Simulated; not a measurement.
# F7Sc2Li2, a composed functional: a self-consistent calculation at fixed positions

Program: an electronic-structure code (development build), plane waves with its own PAW datasets. The cell is a crystal's, with a point defect. It was generated, and needn't be a real material.

## Input

Lengths are in Å, energies in eV and positions fractional. Keys for the starting density, mixing and convergence are left out.

```yaml
crystal:
  lattice:
    - [0.053799, 4.953126, 0.126217]
    - [4.8251, 0.053799, -0.024245]
    - [2.463971, 2.375804, -5.009019]
  atoms:
    - { symbol: F, position: [0.792263, 0.983141, 0.408992] }
    - { symbol: F, position: [0.466846, 0.738601, 0.899901] }
    - { symbol: F, position: [0.272988, 0.580148, 0.418289] }
    - { symbol: F, position: [0.868396, 0.688888, 0.090008] }
    - { symbol: F, position: [0.139491, 0.99158, 0.592387] }
    - { symbol: F, position: [0.550794, 0.225021, 0.088695] }
    - { symbol: F, position: [0.749522, 0.32774, 0.617016] }
    - { symbol: Sc, position: [0.863103, 0.648716, 0.751102] }
    - { symbol: Sc, position: [0.089632, 0.379322, 0.261069] }
    - { symbol: Li, position: [0.323241, 0.165014, 0.748805] }
    - { symbol: Li, position: [0.621054, 0.861808, 0.255363] }
kpoints:
  mp_grid: { grid: [4, 4, 4], shift: [0.0, 0.5, 0.5] }
magnetization:
  spin_polarized: false
scf:
  occupations: { method: fermi_dirac }
  lower_state_search: "off"
hamiltonian:
  pseudopotentials: { kind: paw }
  xc: { exchange: r2scan, correlation: pbesol }
basis:
  ecutwfc: 500
```

## Result

- Free energy: -10396.9850 eV per cell, -945.1805 eV per atom (its zero depends on the PAW datasets)
- Energy extrapolated to zero smearing: -10396.9230 eV per cell
- Valence electrons: 77
- k-points at the start of the run: 32
- Spin: not polarised

Electrons near each atom are the smooth valence density's integral over a sphere (radii in Å: F 0.96, Sc 1.40, Li 1.40). The spheres may overlap, only waves up to 11 Å⁻¹ are summed, and the values aren't ionic charges.

| Atom | Electrons |
|---|---|
| F 1 | 6.82 |
| F 2 | 6.81 |
| F 3 | 6.80 |
| F 4 | 6.83 |
| F 5 | 6.87 |
| F 6 | 6.79 |
| F 7 | 6.80 |
| Sc 8 | 10.14 |
| Sc 9 | 9.80 |
| Li 10 | 2.97 |
| Li 11 | 5.31 |

Long-wave Fourier components of the smooth valence density, as its integral over the cell times exp(-iG·r), in electrons:

| h k l | d, Å | Re | Im |
|---|---|---|---|
| 0 0 1 | 5.055 | -5.68 | -1.88 |
| 1 0 0 | 4.536 | 6.25 | 8.14 |
| 0 1 1 | 4.372 | -11.5 | 7.64 |
| 1 0 1 | 4.357 | -14.6 | 2.69 |
| 0 1 0 | 4.336 | -5.66 | 5.05 |
| 1 1 1 | 3.493 | 2.14 | 5.63 |
| 1 -1 0 | 3.416 | -1.67 | -0.80 |
| 1 1 0 | 2.912 | -5.79 | 4.21 |
| 1 -1 -1 | 2.888 | -15.9 | -9.26 |
| 1 0 -1 | 2.853 | -6.90 | 5.24 |
| 1 1 2 | 2.837 | 14.9 | 4.80 |
| 0 1 2 | 2.777 | -5.41 | 0.45 |
| 1 -1 1 | 2.776 | 15.8 | -5.59 |
| 0 1 -1 | 2.749 | 0.44 | 3.20 |

This state isn't known to be the ground state.
